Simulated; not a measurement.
# Ho4Os4Ga4, PBE: a self-consistent calculation at fixed positions

Program: an electronic-structure code (development build), plane waves with its own PAW datasets. The cell is a known structure type with other elements put in, then strained and with its atoms displaced. It was generated, and needn't be a real material.

## Input

Lengths are in Å, energies in eV and positions fractional. Keys for the starting density, mixing and convergence are left out.

```yaml
crystal:
  lattice:
    - [6.855733, 0.020314, 0.011549]
    - [0.01275, 4.277766, -0.014956]
    - [0.012408, -0.025601, 7.332418]
  atoms:
    - { symbol: Ho, position: [0.019647, 0.246758, 0.189682] }
    - { symbol: Ho, position: [0.482833, 0.761252, 0.711984] }
    - { symbol: Ho, position: [0.511729, 0.24533, 0.308413] }
    - { symbol: Ho, position: [0.971382, 0.748074, 0.799756] }
    - { symbol: Os, position: [0.808879, 0.250225, 0.586527] }
    - { symbol: Os, position: [0.70068, 0.76522, 0.08978] }
    - { symbol: Os, position: [0.299731, 0.25551, 0.913311] }
    - { symbol: Os, position: [0.193435, 0.746055, 0.404449] }
    - { symbol: Ga, position: [0.196204, 0.236928, 0.563087] }
    - { symbol: Ga, position: [0.296175, 0.736264, 0.073142] }
    - { symbol: Ga, position: [0.691603, 0.272041, 0.951227] }
    - { symbol: Ga, position: [0.794305, 0.743291, 0.422872] }
kpoints:
  mp_grid: { grid: [3, 4, 3], shift: [0.0, 0.5, 0.5] }
magnetization:
  spin_polarized: false
scf:
  occupations: { method: fermi_dirac }
  lower_state_search: "off"
hamiltonian:
  pseudopotentials: { kind: paw }
  xc: pbe
basis:
  ecutwfc: 420
```

## Result

- Free energy: -105940.0293 eV per cell, -8828.3358 eV per atom (its zero depends on the PAW datasets)
- Energy extrapolated to zero smearing: -105938.7663 eV per cell
- Valence electrons: 200
- k-points at the start of the run: 18
- Spin: not polarised

Electrons near each atom are the smooth valence density's integral over a sphere (radii in Å: Ho 1.40, Os 1.40, Ga 1.40). The spheres may overlap, only waves up to 11 Å⁻¹ are summed, and the values aren't ionic charges.

| Atom | Electrons |
|---|---|
| Ho 1 | 19.15 |
| Ho 2 | 19.11 |
| Ho 3 | 19.12 |
| Ho 4 | 19.13 |
| Os 5 | 14.97 |
| Os 6 | 15.08 |
| Os 7 | 15.04 |
| Os 8 | 15.00 |
| Ga 9 | 12.55 |
| Ga 10 | 12.60 |
| Ga 11 | 12.62 |
| Ga 12 | 12.54 |

Long-wave Fourier components of the smooth valence density, as its integral over the cell times exp(-iG·r), in electrons:

| h k l | d, Å | Re | Im |
|---|---|---|---|
| 0 0 1 | 7.332 | 2.38 | -2.46 |
| 1 0 0 | 6.856 | 0.65 | 0.27 |
| 1 0 1 | 5.016 | -6.09 | 0.05 |
| 1 0 -1 | 4.999 | -4.29 | 0.52 |
| 0 1 0 | 4.278 | 0.23 | 0.00 |
| 0 1 -1 | 3.706 | 16.8 | 0.94 |
| 0 1 1 | 3.684 | -20.9 | 0.99 |
| 0 0 2 | 3.666 | -2.85 | 0.91 |
| 1 1 0 | 3.639 | -3.19 | -0.24 |
| 1 -1 0 | 3.619 | 1.60 | -0.20 |
| 2 0 0 | 3.428 | -6.48 | 0.74 |
| 1 1 -1 | 3.265 | -2.80 | 2.18 |
| 1 -1 1 | 3.256 | 1.86 | 3.07 |
| 1 1 1 | 3.254 | 2.70 | -1.37 |

This state isn't known to be the ground state.
